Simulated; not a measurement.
# O3PdSr2, PBE: a self-consistent calculation at fixed positions

Program: an electronic-structure code (development build), plane waves with its own PAW datasets. The cell matches entry 1531926 of the Crystallography Open Database, at 1.018 times its volume per atom.

## Input

Lengths are in Å, energies in eV and positions fractional. Keys for the starting density, mixing and convergence are left out.

```yaml
crystal:
  lattice:
    - [0.0, 3.560541, 0.0]
    - [4.009256, 0.0, 0.0]
    - [2.004628, 1.780271, -6.462599]
  atoms:
    - { symbol: O, position: [0.0, 0.5, 0.0] }
    - { symbol: Pd, position: [0.0, 0.0, 0.0] }
    - { symbol: O, position: [0.161, 0.161, 0.678] }
    - { symbol: O, position: [0.839, 0.839, 0.322] }
    - { symbol: Sr, position: [0.353, 0.353, 0.294] }
    - { symbol: Sr, position: [0.647, 0.647, 0.706] }
kpoints:
  mp_grid: { grid: [5, 5, 3], shift: [0.0, 0.0, 0.0] }
magnetization:
  spin_polarized: false
scf:
  occupations: { method: fermi_dirac }
  lower_state_search: "off"
hamiltonian:
  pseudopotentials: { kind: paw }
  xc: pbe
basis:
  ecutwfc: 420
```

## Result

- Free energy: -15768.4826 eV per cell, -2628.0804 eV per atom (its zero depends on the PAW datasets)
- Energy extrapolated to zero smearing: -15768.4656 eV per cell
- Valence electrons: 56
- k-points at the start of the run: 38
- Spin: not polarised

Electrons near each atom are the smooth valence density's integral over a sphere (radii in Å: O 0.95, Pd 1.40, Sr 1.40). The spheres may overlap, only waves up to 11 Å⁻¹ are summed, and the values aren't ionic charges.

| Atom | Electrons |
|---|---|
| O 1 | 5.71 |
| Pd 2 | 17.58 |
| O 3 | 5.61 |
| O 4 | 5.61 |
| Sr 5 | 8.11 |
| Sr 6 | 8.11 |

Long-wave Fourier components of the smooth valence density, as its integral over the cell times exp(-iG·r), in electrons:

| h k l | d, Å | Re | Im |
|---|---|---|---|
| 0 0 1 | 6.463 | 12.4 | 0.00 |
| 0 1 0 | 3.829 | 6.70 | 0.00 |
| 0 1 1 | 3.829 | 6.70 | 0.00 |
| 1 0 0 | 3.433 | 16.1 | 0.00 |
| 1 0 1 | 3.433 | 16.1 | 0.00 |
| 0 0 2 | 3.231 | 2.39 | 0.00 |
| 0 1 2 | 2.935 | 6.52 | 0.00 |
| 0 1 -1 | 2.935 | 6.52 | 0.00 |
| 1 0 2 | 2.745 | 14.2 | 0.00 |
| 1 0 -1 | 2.745 | 14.2 | 0.00 |
| 1 -1 0 | 2.662 | 22.5 | 0.00 |
| 1 1 1 | 2.662 | 22.5 | 0.00 |
| 1 1 0 | 2.462 | 0.40 | 0.00 |
| 1 1 2 | 2.462 | 0.40 | 0.00 |

This state isn't known to be the ground state.
